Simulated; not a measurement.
# Zn4H8, PBEsol: a self-consistent calculation at fixed positions

Program: an electronic-structure code (development build), plane waves with its own PAW datasets. The cell is a known structure type with other elements put in, at an estimated volume. It was generated, and needn't be a real material.

## Input

Lengths are in Å, energies in eV and positions fractional. Keys for the starting density, mixing and convergence are left out.

```yaml
crystal:
  lattice:
    - [4.747671, 0.0, 0.0]
    - [0.0, 4.747671, 0.0]
    - [0.0, 0.0, 4.747671]
  atoms:
    - { symbol: Zn, position: [0.0, 0.0, 0.0] }
    - { symbol: Zn, position: [0.5, 0.0, 0.5] }
    - { symbol: Zn, position: [0.5, 0.5, 0.0] }
    - { symbol: Zn, position: [0.0, 0.5, 0.5] }
    - { symbol: H, position: [0.383, 0.383, 0.383] }
    - { symbol: H, position: [0.117, 0.617, 0.883] }
    - { symbol: H, position: [0.883, 0.117, 0.617] }
    - { symbol: H, position: [0.617, 0.883, 0.117] }
    - { symbol: H, position: [0.617, 0.617, 0.617] }
    - { symbol: H, position: [0.883, 0.383, 0.117] }
    - { symbol: H, position: [0.117, 0.883, 0.383] }
    - { symbol: H, position: [0.383, 0.117, 0.883] }
kpoints:
  mp_grid: { grid: [4, 4, 4], shift: [0.5, 0.5, 0.5] }
magnetization:
  spin_polarized: false
scf:
  occupations: { method: fermi_dirac }
  lower_state_search: "off"
hamiltonian:
  pseudopotentials: { kind: paw }
  xc: pbesol
basis:
  ecutwfc: 420
```

## Result

- Free energy: -13244.7305 eV per cell, -1103.7275 eV per atom (its zero depends on the PAW datasets)
- Energy extrapolated to zero smearing: -13244.7303 eV per cell
- Valence electrons: 56
- k-points at the start of the run: 4
- Spin: not polarised

Electrons near each atom are the smooth valence density's integral over a sphere (radii in Å: Zn 1.40, H 0.66). The spheres may overlap, only waves up to 11 Å⁻¹ are summed, and the values aren't ionic charges.

| Atom | Electrons |
|---|---|
| Zn 1 | 11.11 |
| Zn 2 | 11.11 |
| Zn 3 | 11.11 |
| Zn 4 | 11.11 |
| H 5 | 0.61 |
| H 6 | 0.61 |
| H 7 | 0.61 |
| H 8 | 0.61 |
| H 9 | 0.61 |
| H 10 | 0.61 |
| H 11 | 0.61 |
| H 12 | 0.61 |

Long-wave Fourier components of the smooth valence density, as its integral over the cell times exp(-iG·r), in electrons:

| h k l | d, Å | Re | Im |
|---|---|---|---|
| 1 1 1 | 2.741 | 29.8 | 0.00 |
| 1 1 -1 | 2.741 | 29.8 | 0.00 |
| 1 -1 1 | 2.741 | 29.8 | 0.00 |
| 1 -1 -1 | 2.741 | 29.8 | 0.00 |
| 0 0 2 | 2.374 | 29.4 | 0.00 |
| 0 2 0 | 2.374 | 29.4 | 0.00 |
| 2 0 0 | 2.374 | 29.4 | 0.00 |
| 0 2 1 | 2.123 | 2.59 | 0.00 |
| 0 2 -1 | 2.123 | -2.59 | 0.00 |
| 1 0 2 | 2.123 | 2.59 | 0.00 |
| 1 0 -2 | 2.123 | -2.59 | 0.00 |
| 2 1 0 | 2.123 | 2.59 | 0.00 |
| 2 -1 0 | 2.123 | -2.59 | 0.00 |
| 1 1 2 | 1.938 | -1.60 | 0.00 |

This state isn't known to be the ground state.
